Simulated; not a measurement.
# Ga8Cl8Te8, a composed functional: a self-consistent calculation at fixed positions

Program: an electronic-structure code (development build), plane waves with its own PAW datasets. The cell is strained, with displaced atoms. It was generated, and needn't be a real material.

## Input

Lengths are in Å, energies in eV and positions fractional. Keys for the starting density, mixing and convergence are left out.

```yaml
crystal:
  lattice:
    - [5.879432, -0.116568, 0.121996]
    - [-0.203055, 14.204181, 3.558144]
    - [0.170195, -0.317777, 8.242442]
  atoms:
    - { symbol: Ga, position: [0.010888, 0.314127, 0.336461] }
    - { symbol: Ga, position: [0.995584, 0.299102, 0.861878] }
    - { symbol: Ga, position: [0.985478, 0.677646, 0.123842] }
    - { symbol: Ga, position: [0.996829, 0.696342, 0.658938] }
    - { symbol: Ga, position: [0.527919, 0.184516, 0.158923] }
    - { symbol: Ga, position: [0.505694, 0.191378, 0.641163] }
    - { symbol: Ga, position: [0.519732, 0.818266, 0.352264] }
    - { symbol: Ga, position: [0.485686, 0.801177, 0.865442] }
    - { symbol: Cl, position: [0.304072, 0.438677, 0.300282] }
    - { symbol: Cl, position: [0.262692, 0.419371, 0.774695] }
    - { symbol: Cl, position: [0.724609, 0.565282, 0.218715] }
    - { symbol: Cl, position: [0.726351, 0.574638, 0.713146] }
    - { symbol: Cl, position: [0.755873, 0.073368, 0.214601] }
    - { symbol: Cl, position: [0.766328, 0.0778, 0.714571] }
    - { symbol: Cl, position: [0.237438, 0.929606, 0.2932] }
    - { symbol: Cl, position: [0.223744, 0.919454, 0.770922] }
    - { symbol: Te, position: [0.243702, 0.147562, 0.433681] }
    - { symbol: Te, position: [0.218388, 0.150709, 0.941306] }
    - { symbol: Te, position: [0.716607, 0.842573, 0.076831] }
    - { symbol: Te, position: [0.766138, 0.85058, 0.610304] }
    - { symbol: Te, position: [0.758211, 0.334376, 0.073679] }
    - { symbol: Te, position: [0.733333, 0.359274, 0.569183] }
    - { symbol: Te, position: [0.282174, 0.647395, 0.443225] }
    - { symbol: Te, position: [0.217012, 0.649467, 0.92304] }
kpoints:
  mp_grid: { grid: [3, 2, 3], shift: [0.0, 0.0, 0.0] }
magnetization:
  spin_polarized: false
scf:
  occupations: { method: fermi_dirac }
  lower_state_search: "off"
hamiltonian:
  pseudopotentials: { kind: paw }
  xc: { exchange: r2scan, correlation: pbe }
basis:
  ecutwfc: 500
```

## Result

- Free energy: -94958.3460 eV per cell, -3956.5977 eV per atom (its zero depends on the PAW datasets)
- Energy extrapolated to zero smearing: -94958.3459 eV per cell
- Valence electrons: 288
- k-points at the start of the run: 10
- Spin: not polarised

Electrons near each atom are the smooth valence density's integral over a sphere (radii in Å: Ga 1.40, Cl 1.28, Te 1.40). The spheres may overlap, only waves up to 11 Å⁻¹ are summed, and the values aren't ionic charges.

| Atom | Electrons |
|---|---|
| Ga 1 | 11.81 |
| Ga 2 | 12.18 |
| Ga 3 | 12.21 |
| Ga 4 | 12.06 |
| Ga 5 | 12.21 |
| Ga 6 | 11.95 |
| Ga 7 | 11.96 |
| Ga 8 | 12.13 |
| Cl 9 | 6.19 |
| Cl 10 | 6.23 |
| Cl 11 | 6.25 |
| Cl 12 | 6.23 |
| Cl 13 | 6.30 |
| Cl 14 | 6.22 |
| Cl 15 | 6.21 |
| Cl 16 | 6.22 |
| Te 17 | 14.11 |
| Te 18 | 14.10 |
| Te 19 | 14.23 |
| Te 20 | 14.13 |
| Te 21 | 14.30 |
| Te 22 | 14.04 |
| Te 23 | 14.04 |
| Te 24 | 14.38 |

Long-wave Fourier components of the smooth valence density, as its integral over the cell times exp(-iG·r), in electrons:

| h k l | d, Å | Re | Im |
|---|---|---|---|
| 0 1 0 | 14.323 | -0.14 | -0.35 |
| 0 0 1 | 8.065 | 2.18 | 2.80 |
| 0 1 1 | 7.745 | -6.33 | 1.34 |
| 0 2 0 | 7.162 | -74.8 | -3.29 |
| 0 1 -1 | 6.479 | 8.09 | 1.80 |
| 0 2 1 | 6.006 | -10.3 | -8.28 |
| 1 0 0 | 5.872 | -0.67 | 4.04 |
| 1 -1 0 | 5.506 | -26.8 | 3.66 |
| 1 1 0 | 5.363 | -24.7 | -2.77 |
| 0 2 -1 | 4.878 | -8.50 | 1.50 |
| 1 0 1 | 4.862 | 11.2 | 11.5 |
| 0 3 0 | 4.774 | -3.34 | 2.03 |
| 1 1 1 | 4.741 | -11.4 | 0.21 |
| 1 0 -1 | 4.641 | 6.79 | -4.14 |

This state isn't known to be the ground state.
